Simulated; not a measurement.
# SrP, a composed functional: a self-consistent calculation at fixed positions

Program: an electronic-structure code (development build), plane waves with its own PAW datasets. The cell is a known structure type with other elements put in, at an estimated volume. It was generated, and needn't be a real material.

## Input

Lengths are in Å, energies in eV and positions fractional. Keys for the starting density, mixing and convergence are left out.

```yaml
crystal:
  lattice:
    - [0.0, 2.745301, 2.745301]
    - [2.745301, 0.0, 2.745301]
    - [2.745301, 2.745301, 0.0]
  atoms:
    - { symbol: Sr, position: [0.0, 0.0, 0.0] }
    - { symbol: P, position: [0.5, 0.5, 0.5] }
kpoints:
  mp_grid: { grid: [6, 6, 6], shift: [0.0, 0.0, 0.0] }
magnetization:
  spin_polarized: false
scf:
  occupations: { method: fermi_dirac }
  lower_state_search: "off"
hamiltonian:
  pseudopotentials: { kind: paw }
  xc: { exchange: r2scan, correlation: pbe }
basis:
  ecutwfc: 500
```

## Result

- Free energy: -4314.2744 eV per cell, -2157.1372 eV per atom (its zero depends on the PAW datasets)
- Energy extrapolated to zero smearing: -4314.2476 eV per cell
- Valence electrons: 15
- k-points at the start of the run: 16
- Spin: not polarised

Electrons near each atom are the smooth valence density's integral over a sphere (radii in Å: Sr 1.40, P 1.39). The spheres may overlap, only waves up to 11 Å⁻¹ are summed, and the values aren't ionic charges.

| Atom | Electrons |
|---|---|
| Sr 1 | 8.38 |
| P 2 | 4.65 |

Long-wave Fourier components of the smooth valence density, as the integral over the cell of the density times exp(-iG·r), in electrons:

| h k l | d, Å | Re | Im |
|---|---|---|---|
| 0 0 1 | 3.170 | 2.92 | 0.00 |
| 0 1 0 | 3.170 | 2.92 | 0.00 |
| 1 0 0 | 3.170 | 2.92 | 0.00 |
| 1 1 1 | 3.170 | 2.92 | 0.00 |
| 0 1 1 | 2.745 | 5.66 | 0.00 |
| 1 0 1 | 2.745 | 5.66 | 0.00 |
| 1 1 0 | 2.745 | 5.66 | 0.00 |
| 1 2 1 | 1.941 | 2.34 | 0.00 |
| 2 1 1 | 1.941 | 2.34 | 0.00 |
| 0 1 -1 | 1.941 | 2.34 | 0.00 |
| 1 0 -1 | 1.941 | 2.34 | 0.00 |
| 1 1 2 | 1.941 | 2.34 | 0.00 |
| 1 -1 0 | 1.941 | 2.34 | 0.00 |
| 0 1 2 | 1.655 | 1.39 | 0.00 |

This state isn't known to be the ground state.
